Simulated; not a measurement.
# Cd2P2S6, r2SCAN: a self-consistent calculation at fixed positions

Program: an electronic-structure code (development build), plane waves with its own PAW datasets. The cell matches entry 2101404 of the Crystallography Open Database, at 0.981 times its volume per atom.

## Input

Lengths are in Å, energies in eV and positions fractional. Keys for the starting density, mixing and convergence are left out.

```yaml
crystal:
  lattice:
    - [3.09167, 5.354928, 0.0]
    - [-3.09167, 5.354928, 0.0]
    - [-3.09167, 1.784973, 6.454229]
  atoms:
    - { symbol: Cd, position: [0.3291, 0.3418, 0.9873] }
    - { symbol: Cd, position: [0.67128, 0.65744, 0.01394] }
    - { symbol: P, position: [0.0567, 0.8866, 0.17] }
    - { symbol: P, position: [0.9424, 0.1152, 0.8271] }
    - { symbol: S, position: [0.7651, 0.1362, 0.2603] }
    - { symbol: S, position: [0.0987, 0.5048, 0.2603] }
    - { symbol: S, position: [0.3965, 0.8384, 0.2603] }
    - { symbol: S, position: [0.2303, 0.8648, 0.7413] }
    - { symbol: S, position: [0.9049, 0.489, 0.7413] }
    - { symbol: S, position: [0.6061, 0.1636, 0.7413] }
kpoints:
  mp_grid: { grid: [4, 4, 3], shift: [0.0, 0.5, 0.0] }
magnetization:
  spin_polarized: false
scf:
  occupations: { method: fermi_dirac }
  lower_state_search: "off"
hamiltonian:
  pseudopotentials: { kind: paw }
  xc: r2scan
basis:
  ecutwfc: 500
```

## Result

- Free energy: -23494.9057 eV per cell, -2349.4906 eV per atom (its zero depends on the PAW datasets)
- Energy extrapolated to zero smearing: -23494.9057 eV per cell
- Valence electrons: 86
- k-points at the start of the run: 24
- Spin: not polarised

Electrons near each atom are the smooth valence density's integral over a sphere (radii in Å: Cd 1.40, P 1.39, S 1.32). The spheres may overlap, only waves up to 11 Å⁻¹ are summed, and the values aren't ionic charges.

| Atom | Electrons |
|---|---|
| Cd 1 | 18.66 |
| Cd 2 | 18.64 |
| P 3 | 5.50 |
| P 4 | 5.64 |
| S 5 | 5.45 |
| S 6 | 5.45 |
| S 7 | 5.45 |
| S 8 | 5.49 |
| S 9 | 5.49 |
| S 10 | 5.49 |

Long-wave Fourier components of the smooth valence density, as the integral over the cell of the density times exp(-iG·r), in electrons:

| h k l | d, Å | Re | Im |
|---|---|---|---|
| 0 0 1 | 6.454 | 37.7 | -0.10 |
| 0 1 1 | 5.161 | -8.67 | 0.04 |
| 1 0 0 | 5.161 | -8.68 | 0.03 |
| 1 1 0 | 5.161 | -8.68 | -0.03 |
| 0 1 0 | 4.686 | -11.9 | -0.29 |
| 1 0 -1 | 4.686 | -11.9 | -0.30 |
| 1 1 1 | 4.686 | -11.9 | 0.30 |
| 1 1 -1 | 3.591 | -12.6 | -0.26 |
| 0 1 2 | 3.591 | -12.6 | 0.26 |
| 1 0 1 | 3.591 | -12.6 | 0.26 |
| 0 0 2 | 3.227 | 8.43 | -0.08 |
| 0 1 -1 | 3.138 | -18.7 | -0.10 |
| 1 0 -2 | 3.138 | -18.7 | -0.10 |
| 1 1 2 | 3.138 | -18.7 | 0.10 |

This state isn't known to be the ground state.
